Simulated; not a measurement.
# SiCl, PBE: a self-consistent calculation at fixed positions

Program: an electronic-structure code (development build), plane waves with its own PAW datasets. The cell is a known structure type with other elements put in, then strained and with its atoms displaced. It was generated, and needn't be a real material.

## Input

Lengths are in Å, energies in eV and positions fractional. Keys for the starting density, mixing and convergence are left out.

```yaml
crystal:
  lattice:
    - [0.01309, 3.03508, 3.018987]
    - [2.960817, 0.024747, 3.00733]
    - [2.963917, 3.026523, 0.021647]
  atoms:
    - { symbol: Si, position: [0.976792, 0.995798, 0.974902] }
    - { symbol: Cl, position: [0.276244, 0.202477, 0.255878] }
kpoints:
  mp_grid: { grid: [5, 5, 5], shift: [0.0, 0.0, 0.5] }
magnetization:
  spin_polarized: false
scf:
  occupations: { method: fermi_dirac, width: 0.0108 }
  lower_state_search: "off"
hamiltonian:
  pseudopotentials: { kind: paw }
  xc: pbe
basis:
  ecutwfc: 420
```

## Result

- Free energy: -1713.7151 eV per cell, -856.8576 eV per atom (its zero depends on the PAW datasets)
- Energy extrapolated to zero smearing: -1713.7146 eV per cell
- Valence electrons: 11
- k-points at the start of the run: 63
- Spin: not polarised

Electrons near each atom are the smooth valence density's integral over a sphere (radii in Å: Si 1.40, Cl 1.28). The spheres may overlap, only waves up to 11 Å⁻¹ are summed, and the values aren't ionic charges.

| Atom | Electrons |
|---|---|
| Si 1 | 2.81 |
| Cl 2 | 6.21 |

Long-wave Fourier components of the smooth valence density, as its integral over the cell times exp(-iG·r), in electrons:

| h k l | d, Å | Re | Im |
|---|---|---|---|
| 1 1 1 | 3.477 | 0.92 | 4.52 |
| 1 0 0 | 3.457 | 0.72 | -3.87 |
| 0 0 1 | 3.444 | 1.23 | -3.89 |
| 0 1 0 | 3.440 | 2.54 | -3.83 |
| 1 0 1 | 3.018 | -2.46 | 1.01 |
| 1 1 0 | 3.002 | -2.49 | -0.29 |
| 0 1 1 | 2.956 | -2.38 | -0.71 |
| 2 1 1 | 2.140 | 1.91 | -0.07 |
| 1 1 2 | 2.118 | 1.84 | 0.15 |
| 0 1 -1 | 2.117 | 1.76 | 0.56 |
| 1 2 1 | 2.110 | 1.64 | 0.68 |
| 1 -1 0 | 2.106 | 1.63 | -0.76 |
| 1 0 -1 | 2.103 | 1.83 | -0.22 |
| 2 1 2 | 1.825 | -0.15 | -0.96 |

This state isn't known to be the ground state.
